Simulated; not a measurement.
# Pb2Ti2O6, r2SCAN: a self-consistent calculation at fixed positions

Program: an electronic-structure code (development build), plane waves with its own PAW datasets. The cell matches entry 2107534 of the Crystallography Open Database, at 0.982 times its volume per atom.

## Input

Lengths are in Å, energies in eV and positions fractional. Keys for the starting density, mixing and convergence are left out.

```yaml
crystal:
  lattice:
    - [3.94934717, 0.0, 3.94934717]
    - [0.0, 3.94934717, 0.0]
    - [3.94934717, 0.0, -3.94934717]
  atoms:
    - { symbol: Pb, position: [0.0, 0.0, 0.0] }
    - { symbol: Pb, position: [0.5, 0.0, 0.5] }
    - { symbol: Ti, position: [0.0, 0.5, 0.5] }
    - { symbol: Ti, position: [0.5, 0.5, 0.0] }
    - { symbol: O, position: [0.25, 0.5, 0.75] }
    - { symbol: O, position: [0.75, 0.5, 0.25] }
    - { symbol: O, position: [0.0, 0.0, 0.5] }
    - { symbol: O, position: [0.5, 0.0, 0.0] }
    - { symbol: O, position: [0.25, 0.5, 0.25] }
    - { symbol: O, position: [0.75, 0.5, 0.75] }
kpoints:
  mp_grid: { grid: [3, 5, 3], shift: [0.0, 0.5, 0.0] }
magnetization:
  spin_polarized: true
scf:
  occupations: { method: methfessel_paxton, width: 0.0723 }
hamiltonian:
  pseudopotentials: { kind: paw }
  xc: r2scan
basis:
  ecutwfc: 500
```

## Result

- Free energy: -32271.5187 eV per cell, -3227.1519 eV per atom (its zero depends on the PAW datasets)
- Energy extrapolated to zero smearing: -32271.5187 eV per cell
- Valence electrons: 88
- k-points at the start of the run: 9
- Spin: collinear, with every site's spin moment under 0.01 μB

Electrons near each atom are the smooth valence density's integral over a sphere (radii in Å: Pb 1.40, Ti 1.40, O 0.95). The spheres may overlap, only waves up to 11 Å⁻¹ are summed, and the values aren't ionic charges.

| Atom | Electrons |
|---|---|
| Pb 1 | 11.77 |
| Pb 2 | 11.77 |
| Ti 3 | 11.80 |
| Ti 4 | 11.80 |
| O 5 | 5.73 |
| O 6 | 5.73 |
| O 7 | 5.73 |
| O 8 | 5.73 |
| O 9 | 5.73 |
| O 10 | 5.73 |

Long-wave Fourier components of the smooth valence density, as its integral over the cell times exp(-iG·r), in electrons:

| h k l | d, Å | Re | Im |
|---|---|---|---|
| 0 1 0 | 3.949 | -8.70 | 0.00 |
| 1 0 1 | 3.949 | -8.70 | 0.00 |
| 1 0 -1 | 3.949 | -8.70 | 0.00 |
| 0 0 2 | 2.793 | 18.6 | 0.00 |
| 1 1 1 | 2.793 | 18.6 | 0.00 |
| 1 1 -1 | 2.793 | 18.6 | 0.00 |
| 1 -1 1 | 2.793 | 18.6 | 0.00 |
| 1 -1 -1 | 2.793 | 18.6 | 0.00 |
| 2 0 0 | 2.793 | 18.6 | 0.00 |
| 0 1 2 | 2.280 | 21.1 | 0.00 |
| 0 1 -2 | 2.280 | 21.1 | 0.00 |
| 2 1 0 | 2.280 | 21.1 | 0.00 |
| 2 -1 0 | 2.280 | 21.1 | 0.00 |
| 0 2 0 | 1.975 | 35.7 | 0.00 |

This state isn't known to be the ground state.
